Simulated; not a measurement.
# AuAgCs2Br6, r2SCAN: a self-consistent calculation at fixed positions

Program: an electronic-structure code (development build), plane waves with its own PAW datasets. The cell is a known structure type with other elements put in, then strained and with its atoms displaced. It was generated, and needn't be a real material.

## Input

Lengths are in Å, energies in eV and positions fractional. Keys for the starting density, mixing and convergence are left out.

```yaml
crystal:
  lattice:
    - [0.149677, 7.587105, 0.013901]
    - [7.815911, 0.149677, 0.056556]
    - [3.940607, 3.858022, -5.681477]
  atoms:
    - { symbol: Au, position: [0.011545, 0.008681, 0.987408] }
    - { symbol: Ag, position: [0.48914, 0.480782, 0.02301] }
    - { symbol: Cs, position: [0.787734, 0.277443, 0.457158] }
    - { symbol: Cs, position: [0.243741, 0.74297, 0.511198] }
    - { symbol: Br, position: [0.293846, 0.243326, 0.465309] }
    - { symbol: Br, position: [0.682269, 0.67452, 0.598394] }
    - { symbol: Br, position: [0.213657, 0.189671, 0.01163] }
    - { symbol: Br, position: [0.235795, 0.776647, 0.977038] }
    - { symbol: Br, position: [0.741054, 0.791228, 0.04409] }
    - { symbol: Br, position: [0.781699, 0.165833, 0.048503] }
kpoints:
  mp_grid: { grid: [3, 3, 3], shift: [0.0, 0.5, 0.0] }
magnetization:
  spin_polarized: false
scf:
  occupations: { method: fermi_dirac }
  lower_state_search: "off"
hamiltonian:
  pseudopotentials: { kind: paw }
  xc: r2scan
basis:
  ecutwfc: 500
```

## Result

- Free energy: -48905.0806 eV per cell, -4890.5081 eV per atom (its zero depends on the PAW datasets)
- Energy extrapolated to zero smearing: -48905.0804 eV per cell
- Valence electrons: 98
- k-points at the start of the run: 14
- Spin: not polarised

Electrons near each atom are the smooth valence density's integral over a sphere (radii in Å: Au 1.40, Ag 1.40, Cs 1.40, Br 1.40). The spheres may overlap, only waves up to 11 Å⁻¹ are summed, and the values aren't ionic charges.

| Atom | Electrons |
|---|---|
| Au 1 | 18.43 |
| Ag 2 | 18.01 |
| Cs 3 | 6.67 |
| Cs 4 | 6.67 |
| Br 5 | 6.13 |
| Br 6 | 6.15 |
| Br 7 | 6.29 |
| Br 8 | 6.17 |
| Br 9 | 6.16 |
| Br 10 | 6.62 |

Long-wave Fourier components of the smooth valence density, as its integral over the cell times exp(-iG·r), in electrons:

| h k l | d, Å | Re | Im |
|---|---|---|---|
| 0 1 0 | 6.493 | 3.38 | -2.53 |
| 0 1 1 | 6.406 | 2.58 | 0.26 |
| 1 0 0 | 6.329 | 0.08 | -2.79 |
| 1 0 1 | 6.310 | 5.60 | 0.82 |
| 0 0 1 | 5.716 | 31.8 | -3.08 |
| 1 1 1 | 5.549 | 32.5 | 2.44 |
| 1 -1 0 | 5.338 | 31.9 | 0.35 |
| 1 1 0 | 4.007 | 31.1 | -3.42 |
| 1 1 2 | 3.957 | 30.9 | 0.56 |
| 1 -1 1 | 3.916 | 31.9 | 2.79 |
| 0 2 1 | 3.905 | 32.3 | 1.64 |
| 1 -1 -1 | 3.887 | 29.6 | 1.91 |
| 2 0 1 | 3.791 | 29.9 | -1.78 |
| 0 1 -1 | 3.445 | 10.6 | -2.36 |

This state isn't known to be the ground state.
